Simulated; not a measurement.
# HoGe, PBE: a self-consistent calculation at fixed positions

Program: an electronic-structure code (development build), plane waves with its own PAW datasets. The cell is a known structure type with other elements put in, then strained and with its atoms displaced. It was generated, and needn't be a real material.

## Input

Lengths are in Å, energies in eV and positions fractional. Keys for the starting density, mixing and convergence are left out.

```yaml
crystal:
  lattice:
    - [-0.050063, 2.719591, 2.724623]
    - [2.691501, -0.003096, 2.677656]
    - [2.720041, 2.701165, -0.031636]
  atoms:
    - { symbol: Ho, position: [0.001277, 0.983809, 0.983238] }
    - { symbol: Ge, position: [0.484913, 0.537076, 0.496674] }
kpoints:
  mp_grid: { grid: [6, 6, 6], shift: [0.5, 0.0, 0.0] }
magnetization:
  spin_polarized: false
scf:
  occupations: { method: fermi_dirac, width: 0.0447 }
  lower_state_search: "off"
hamiltonian:
  pseudopotentials: { kind: paw }
  xc: pbe
basis:
  ecutwfc: 420
```

## Result

- Free energy: -15611.9424 eV per cell, -7805.9712 eV per atom (its zero depends on the PAW datasets)
- Energy extrapolated to zero smearing: -15611.8470 eV per cell
- Valence electrons: 35
- k-points at the start of the run: 108
- Spin: not polarised

Electrons near each atom are the smooth valence density's integral over a sphere (radii in Å: Ho 1.40, Ge 1.40). The spheres may overlap, only waves up to 11 Å⁻¹ are summed, and the values aren't ionic charges.

| Atom | Electrons |
|---|---|
| Ho 1 | 19.25 |
| Ge 2 | 13.27 |

Long-wave Fourier components of the smooth valence density, as its integral over the cell times exp(-iG·r), in electrons:

| h k l | d, Å | Re | Im |
|---|---|---|---|
| 1 0 0 | 3.185 | 4.12 | -1.07 |
| 0 0 1 | 3.156 | 3.97 | 1.28 |
| 0 1 0 | 3.113 | 4.19 | 3.73 |
| 1 1 1 | 3.108 | 3.77 | 3.94 |
| 0 1 1 | 2.730 | 21.3 | 0.63 |
| 1 1 0 | 2.716 | 21.5 | -0.10 |
| 1 0 1 | 2.712 | 21.5 | 2.27 |
| 1 0 -1 | 1.954 | 16.1 | -0.51 |
| 1 -1 0 | 1.931 | 15.6 | 1.28 |
| 2 1 1 | 1.924 | 15.8 | 1.54 |
| 1 1 2 | 1.917 | 15.5 | 1.99 |
| 0 1 -1 | 1.914 | 15.7 | -1.79 |
| 1 2 1 | 1.898 | 14.9 | 0.22 |
| 1 -1 -1 | 1.662 | 1.18 | -3.40 |

This state isn't known to be the ground state.
